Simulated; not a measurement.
# LiIn2As2, r2SCAN: a self-consistent calculation at fixed positions

Program: an electronic-structure code (development build), plane waves with its own PAW datasets. The cell is a known structure type with other elements put in, then strained and with its atoms displaced. It was generated, and needn't be a real material.

## Input

Lengths are in Å, energies in eV and positions fractional. Keys for the starting density, mixing and convergence are left out.

```yaml
crystal:
  lattice:
    - [2.006413, 3.568084, 0.066801]
    - [-1.982439, 3.554243, 0.052174]
    - [0.022558, -2.230637, 8.219021]
  atoms:
    - { symbol: Li, position: [0.495672, 0.493305, 0.501959] }
    - { symbol: In, position: [0.707441, 0.7037, 0.127762] }
    - { symbol: In, position: [0.274935, 0.307467, 0.871725] }
    - { symbol: As, position: [0.098419, 0.100653, 0.278235] }
    - { symbol: As, position: [0.903037, 0.908591, 0.722052] }
kpoints:
  mp_grid: { grid: [5, 5, 2], shift: [0.5, 0.0, 0.0] }
magnetization:
  spin_polarized: false
scf:
  occupations: { method: fermi_dirac, width: 0.0357 }
  lower_state_search: "off"
hamiltonian:
  pseudopotentials: { kind: paw }
  xc: r2scan
basis:
  ecutwfc: 500
```

## Result

- Free energy: -21158.9408 eV per cell, -4231.7882 eV per atom (its zero depends on the PAW datasets)
- Energy extrapolated to zero smearing: -21158.9353 eV per cell
- Valence electrons: 59
- k-points at the start of the run: 26
- Spin: not polarised

Electrons near each atom are the smooth valence density's integral over a sphere (radii in Å: Li 1.40, In 1.40, As 1.40). The spheres may overlap, only waves up to 11 Å⁻¹ are summed, and the values aren't ionic charges.

| Atom | Electrons |
|---|---|
| Li 1 | 2.37 |
| In 2 | 11.51 |
| In 3 | 11.51 |
| As 4 | 14.09 |
| As 5 | 14.10 |

Long-wave Fourier components of the smooth valence density, as its integral over the cell times exp(-iG·r), in electrons:

| h k l | d, Å | Re | Im |
|---|---|---|---|
| 0 0 1 | 8.255 | 8.84 | 0.07 |
| 0 0 2 | 4.128 | -21.1 | -0.01 |
| 1 1 -1 | 3.507 | 13.4 | -0.87 |
| 1 0 0 | 3.466 | 12.6 | -0.33 |
| 1 1 0 | 3.452 | -4.94 | -0.41 |
| 0 1 0 | 3.441 | 10.8 | -0.42 |
| 1 0 -1 | 3.339 | -2.91 | -0.71 |
| 0 1 -1 | 3.332 | -4.03 | 0.40 |
| 1 0 1 | 3.070 | -4.15 | 0.60 |
| 1 1 -2 | 3.042 | -3.09 | 0.74 |
| 0 1 1 | 3.040 | -5.48 | 0.25 |
| 1 1 1 | 2.938 | -35.6 | 0.26 |
| 0 1 -2 | 2.828 | -33.7 | 0.90 |
| 1 0 -2 | 2.822 | -34.1 | -0.76 |

This state isn't known to be the ground state.
